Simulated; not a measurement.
# F6AuO2, r2SCAN: a self-consistent calculation at fixed positions

Program: an electronic-structure code (development build), plane waves with its own PAW datasets. The cell is strained, with displaced atoms. It was generated, and needn't be a real material.

## Input

Lengths are in Å, energies in eV and positions fractional. Keys for the starting density, mixing and convergence are left out.

```yaml
crystal:
  lattice:
    - [5.104776, 0.06997, -0.051675]
    - [-1.004223, 4.811619, -0.069741]
    - [-0.128145, -1.095393, 4.883339]
  atoms:
    - { symbol: F, position: [0.079492, 0.743232, 0.680515] }
    - { symbol: F, position: [0.912257, 0.222844, 0.319631] }
    - { symbol: F, position: [0.304344, 0.942682, 0.204733] }
    - { symbol: F, position: [0.704535, 0.045612, 0.792086] }
    - { symbol: Au, position: [0.993217, 0.018722, 0.999939] }
    - { symbol: O, position: [0.538, 0.426363, 0.560585] }
    - { symbol: O, position: [0.461397, 0.572418, 0.453748] }
    - { symbol: F, position: [0.226875, 0.319255, 0.908071] }
    - { symbol: F, position: [0.771385, 0.690259, 0.08265] }
kpoints:
  mp_grid: { grid: [4, 4, 4], shift: [0.0, 0.5, 0.0] }
magnetization:
  spin_polarized: false
scf:
  occupations: { method: fermi_dirac }
  lower_state_search: "off"
hamiltonian:
  pseudopotentials: { kind: paw }
  xc: r2scan
basis:
  ecutwfc: 500
```

## Result

- Free energy: -19142.1764 eV per cell, -2126.9085 eV per atom (its zero depends on the PAW datasets)
- Energy extrapolated to zero smearing: -19142.0696 eV per cell
- Valence electrons: 73
- k-points at the start of the run: 32
- Spin: not polarised

Electrons near each atom are the smooth valence density's integral over a sphere (radii in Å: F 0.96, Au 1.40, O 0.95). The spheres may overlap, only waves up to 11 Å⁻¹ are summed, and the values aren't ionic charges.

| Atom | Electrons |
|---|---|
| F 1 | 6.65 |
| F 2 | 6.76 |
| F 3 | 6.64 |
| F 4 | 6.75 |
| Au 5 | 18.96 |
| O 6 | 6.12 |
| O 7 | 6.12 |
| F 8 | 6.70 |
| F 9 | 6.67 |

Long-wave Fourier components of the smooth valence density, as the integral over the cell of the density times exp(-iG·r), in electrons:

| h k l | d, Å | Re | Im |
|---|---|---|---|
| 1 0 0 | 4.994 | 14.3 | 0.99 |
| 0 0 1 | 4.863 | 14.5 | 0.78 |
| 0 1 0 | 4.691 | 13.7 | -1.01 |
| 0 1 -1 | 3.859 | 19.8 | 0.46 |
| 1 -1 0 | 3.833 | 18.0 | 3.31 |
| 1 0 -1 | 3.641 | 17.4 | 0.42 |
| 1 0 1 | 3.345 | 16.3 | 0.71 |
| 1 -1 1 | 3.215 | 13.3 | 2.13 |
| 1 1 0 | 3.116 | 15.2 | 0.25 |
| 0 1 1 | 3.039 | 17.1 | -2.49 |
| 1 1 -1 | 2.914 | 12.6 | -0.07 |
| 1 -1 -1 | 2.840 | 13.6 | 1.54 |
| 2 0 0 | 2.497 | 3.42 | 1.41 |
| 0 0 2 | 2.432 | 4.76 | -0.34 |

This state isn't known to be the ground state.
